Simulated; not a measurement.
# Pr4Cr4C12, PBE: a self-consistent calculation at fixed positions

Program: an electronic-structure code (development build), plane waves with its own PAW datasets. The cell is a slab in vacuum. It was generated, and needn't be a real material.

## Input

Lengths are in Å, energies in eV and positions fractional. Keys for the starting density, mixing and convergence are left out.

```yaml
crystal:
  lattice:
    - [5.376021, 0.0, 0.0]
    - [2.790667, 4.608225, 0.0]
    - [0.0, 0.0, 22.596613]
  atoms:
    - { symbol: Pr, position: [0.339354, 0.362825, 0.08086] }
    - { symbol: Pr, position: [0.257489, 0.33892, 0.316222] }
    - { symbol: Pr, position: [0.597678, 0.703538, 0.205257] }
    - { symbol: Pr, position: [0.587995, 0.689586, 0.431575] }
    - { symbol: Cr, position: [0.996718, 0.994984, 0.153874] }
    - { symbol: Cr, position: [0.83843, 0.069924, 0.37297] }
    - { symbol: Cr, position: [0.050737, 0.007145, 0.027479] }
    - { symbol: Cr, position: [0.929764, 0.039527, 0.257331] }
    - { symbol: C, position: [0.102702, 0.203314, 0.203742] }
    - { symbol: C, position: [0.047024, 0.269765, 0.426058] }
    - { symbol: C, position: [0.762606, 0.431597, 0.08393] }
    - { symbol: C, position: [0.690074, 0.463447, 0.316331] }
    - { symbol: C, position: [0.557358, 0.221331, 0.198891] }
    - { symbol: C, position: [0.442376, 0.286583, 0.436166] }
    - { symbol: C, position: [0.798049, 0.844798, 0.08042] }
    - { symbol: C, position: [0.708501, 0.771013, 0.313556] }
    - { symbol: C, position: [0.135155, 0.645988, 0.204876] }
    - { symbol: C, position: [0.065214, 0.632669, 0.432505] }
    - { symbol: C, position: [0.348462, 0.80315, 0.078273] }
    - { symbol: C, position: [0.332993, 0.825976, 0.322035] }
kpoints:
  mp_grid: { grid: [4, 4, 1], shift: [0.0, 0.0, 0.0] }
magnetization:
  spin_polarized: false
scf:
  occupations: { method: fermi_dirac }
  lower_state_search: "off"
hamiltonian:
  pseudopotentials: { kind: paw }
  xc: pbe
basis:
  ecutwfc: 420
```

## Result

- Free energy: -44237.9829 eV per cell, -2211.8991 eV per atom (its zero depends on the PAW datasets)
- Energy extrapolated to zero smearing: -44237.2693 eV per cell
- Valence electrons: 156
- k-points at the start of the run: 10
- Spin: not polarised

Electrons near each atom are the smooth valence density's integral over a sphere (radii in Å: Pr 1.40, Cr 1.40, C 1.06). The spheres may overlap, only waves up to 11 Å⁻¹ are summed, and the values aren't ionic charges.

| Atom | Electrons |
|---|---|
| Pr 1 | 10.44 |
| Pr 2 | 10.42 |
| Pr 3 | 10.45 |
| Pr 4 | 10.49 |
| Cr 5 | 13.98 |
| Cr 6 | 13.26 |
| Cr 7 | 13.47 |
| Cr 8 | 13.77 |
| C 9 | 3.67 |
| C 10 | 3.41 |
| C 11 | 3.31 |
| C 12 | 3.65 |
| C 13 | 3.42 |
| C 14 | 3.34 |
| C 15 | 3.32 |
| C 16 | 3.63 |
| C 17 | 3.51 |
| C 18 | 3.39 |
| C 19 | 3.65 |
| C 20 | 3.51 |

Long-wave Fourier components of the smooth valence density, as its integral over the cell times exp(-iG·r), in electrons:

| h k l | d, Å | Re | Im |
|---|---|---|---|
| 0 0 1 | 22.597 | 7.35 | -106 |
| 0 0 2 | 11.298 | -13.6 | -0.08 |
| 0 0 3 | 7.532 | 8.90 | -27.9 |
| 0 0 4 | 5.649 | -6.11 | -2.28 |
| 1 1 0 | 4.689 | 28.1 | -0.72 |
| 0 1 0 | 4.608 | 23.8 | -3.57 |
| 1 0 0 | 4.598 | 20.0 | 5.40 |
| 1 1 1 | 4.591 | 15.3 | -18.2 |
| 1 1 -1 | 4.591 | 13.0 | 18.3 |
| 0 0 5 | 4.519 | 11.2 | -18.6 |
| 0 1 1 | 4.515 | 9.30 | -16.6 |
| 0 1 -1 | 4.515 | 15.5 | 16.4 |
| 1 0 1 | 4.506 | 19.0 | -25.0 |
| 1 0 -1 | 4.506 | 4.68 | 1.27 |

This state isn't known to be the ground state.
